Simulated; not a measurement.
# La2Pd2K2O6, r2SCAN: a self-consistent calculation at fixed positions

Program: an electronic-structure code (development build), plane waves with its own PAW datasets. The cell matches entry 4307584 of the Crystallography Open Database, at 1.011 times its volume per atom.

## Input

Lengths are in Å, energies in eV and positions fractional. Keys for the starting density, mixing and convergence are left out.

```yaml
crystal:
  lattice:
    - [0.0, 3.998459, 0.0]
    - [6.735958, -1.999229, 0.0]
    - [2.014193, 0.0, -7.192709]
  atoms:
    - { symbol: La, position: [0.65026, 0.30052, 0.91728] }
    - { symbol: La, position: [0.34974, 0.69948, 0.08272] }
    - { symbol: Pd, position: [0.00608, 0.01216, 0.22541] }
    - { symbol: Pd, position: [0.99392, 0.98784, 0.77459] }
    - { symbol: K, position: [0.35744, 0.71488, 0.5652] }
    - { symbol: K, position: [0.64256, 0.28512, 0.4348] }
    - { symbol: O, position: [0.8345, 0.669, 0.8642] }
    - { symbol: O, position: [0.1655, 0.331, 0.1358] }
    - { symbol: O, position: [0.4941, 0.9882, 0.797] }
    - { symbol: O, position: [0.5059, 0.0118, 0.203] }
    - { symbol: O, position: [0.151, 0.302, 0.7138] }
    - { symbol: O, position: [0.849, 0.698, 0.2862] }
kpoints:
  mp_grid: { grid: [5, 3, 3], shift: [0.5, 0.0, 0.0] }
magnetization:
  spin_polarized: false
scf:
  occupations: { method: fermi_dirac }
  lower_state_search: "off"
hamiltonian:
  pseudopotentials: { kind: paw }
  xc: r2scan
basis:
  ecutwfc: 500
```

## Result

- Free energy: -33007.8838 eV per cell, -2750.6570 eV per atom (its zero depends on the PAW datasets)
- Energy extrapolated to zero smearing: -33007.8819 eV per cell
- Valence electrons: 112
- k-points at the start of the run: 23
- Spin: not polarised

Electrons near each atom are the smooth valence density's integral over a sphere (radii in Å: La 1.40, Pd 1.40, K 1.40, O 0.95). The spheres may overlap, only waves up to 11 Å⁻¹ are summed, and the values aren't ionic charges.

| Atom | Electrons |
|---|---|
| La 1 | 8.22 |
| La 2 | 8.22 |
| Pd 3 | 17.61 |
| Pd 4 | 17.61 |
| K 5 | 7.87 |
| K 6 | 7.87 |
| O 7 | 5.67 |
| O 8 | 5.67 |
| O 9 | 5.74 |
| O 10 | 5.74 |
| O 11 | 5.65 |
| O 12 | 5.65 |

Long-wave Fourier components of the smooth valence density, as its integral over the cell times exp(-iG·r), in electrons:

| h k l | d, Å | Re | Im |
|---|---|---|---|
| 0 0 1 | 7.193 | 14.4 | 0.00 |
| 0 1 0 | 6.486 | 25.7 | 0.00 |
| 0 1 1 | 5.631 | 5.53 | 0.00 |
| 0 1 -1 | 4.277 | 3.03 | 0.00 |
| 1 -1 0 | 3.821 | 13.8 | 0.00 |
| 1 0 0 | 3.821 | 13.8 | 0.00 |
| 0 0 2 | 3.596 | -30.1 | 0.00 |
| 0 1 2 | 3.581 | -29.7 | 0.00 |
| 1 -1 -1 | 3.491 | 4.78 | 0.00 |
| 1 0 1 | 3.491 | 4.78 | 0.00 |
| 0 2 1 | 3.310 | 1.96 | 0.00 |
| 1 0 -1 | 3.269 | 3.97 | 0.00 |
| 1 -1 1 | 3.269 | 3.97 | 0.00 |
| 0 2 0 | 3.243 | 3.80 | 0.00 |

This state isn't known to be the ground state.
